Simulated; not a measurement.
# P4Ir8, PBE +U: a self-consistent calculation at fixed positions

Program: an electronic-structure code (development build), plane waves with its own PAW datasets. The cell is a slab in vacuum. It was generated, and needn't be a real material.

## Input

Lengths are in Å, energies in eV and positions fractional. Keys for the starting density, mixing and convergence are left out.

```yaml
crystal:
  lattice:
    - [3.751307, 0.0, 0.0]
    - [0.207409, 3.75632, 0.0]
    - [0.0, 0.0, 26.62921071]
  atoms:
    - { symbol: P, position: [0.850117, 0.908331, 0.31919835] }
    - { symbol: P, position: [0.346174, 0.428266, 0.42330982] }
    - { symbol: P, position: [0.821003, 0.935526, 0.52545244] }
    - { symbol: P, position: [0.273913, 0.506154, 0.62703596] }
    - { symbol: Ir, position: [0.367775, 0.91306, 0.37161964], spin: 1.0 }
    - { symbol: Ir, position: [0.838552, 0.446412, 0.47241614], spin: 1.0 }
    - { symbol: Ir, position: [0.32349, 0.952039, 0.57500516], spin: 1.0 }
    - { symbol: Ir, position: [0.795696, 0.51957, 0.67700585], spin: 1.0 }
    - { symbol: Ir, position: [0.844981, 0.408525, 0.36750215], spin: -1.0 }
    - { symbol: Ir, position: [0.356986, 0.921882, 0.47348443], spin: -1.0 }
    - { symbol: Ir, position: [0.832148, 0.46214, 0.57362464], spin: -1.0 }
    - { symbol: Ir, position: [0.26864, 0.013175, 0.68080166], spin: -1.0 }
kpoints:
  mp_grid: { grid: [5, 5, 1], shift: [0.0, 0.5, 0.0] }
magnetization:
  spin_polarized: true
scf:
  occupations: { method: fermi_dirac }
hamiltonian:
  pseudopotentials: { kind: paw }
  xc: pbe
  hubbard:
    sites: [{ species: Ir, l: d, u_eff: 2.91 }]
    projectors: all-electron-ortho-atomic
efield:
  axis: 3
  dipole_correction: true
basis:
  ecutwfc: 420
```

## Result

- Free energy: -98485.8405 eV per cell, -8207.1534 eV per atom (its zero depends on the PAW datasets)
- Energy extrapolated to zero smearing: -98485.7723 eV per cell
- Valence electrons: 156
- k-points at the start of the run: 13
- Spin: collinear, with every site's spin moment under 0.01 μB

Electrons near each atom are the smooth valence density's integral over a sphere (radii in Å: P 1.39, Ir 1.40). The spheres may overlap, only waves up to 11 Å⁻¹ are summed, and the values aren't ionic charges.

| Atom | Electrons |
|---|---|
| P 1 | 5.15 |
| P 2 | 6.28 |
| P 3 | 6.48 |
| P 4 | 6.32 |
| Ir 5 | 16.65 |
| Ir 6 | 16.78 |
| Ir 7 | 16.77 |
| Ir 8 | 16.29 |
| Ir 9 | 16.63 |
| Ir 10 | 16.81 |
| Ir 11 | 16.81 |
| Ir 12 | 16.17 |

Long-wave Fourier components of the smooth valence density, as its integral over the cell times exp(-iG·r), in electrons:

| h k l | d, Å | Re | Im |
|---|---|---|---|
| 0 0 1 | 26.629 | -116 | 12.8 |
| 0 0 2 | 13.315 | 31.8 | -7.02 |
| 0 0 3 | 8.876 | 25.5 | -9.67 |
| 0 0 4 | 6.657 | -24.6 | 13.1 |
| 0 0 5 | 5.326 | -5.53 | 4.34 |
| 0 0 6 | 4.438 | 19.6 | -20.7 |
| 0 0 7 | 3.804 | -5.74 | 9.79 |
| 0 1 0 | 3.756 | -1.04 | 4.01 |
| 1 0 0 | 3.746 | 0.87 | 0.93 |
| 0 1 1 | 3.720 | 1.09 | -4.96 |
| 0 1 -1 | 3.720 | 1.77 | -1.32 |
| 1 0 1 | 3.709 | 4.63 | 1.52 |
| 1 0 -1 | 3.709 | -3.52 | -2.93 |
| 0 1 2 | 3.615 | -0.22 | 3.17 |

This state isn't known to be the ground state.
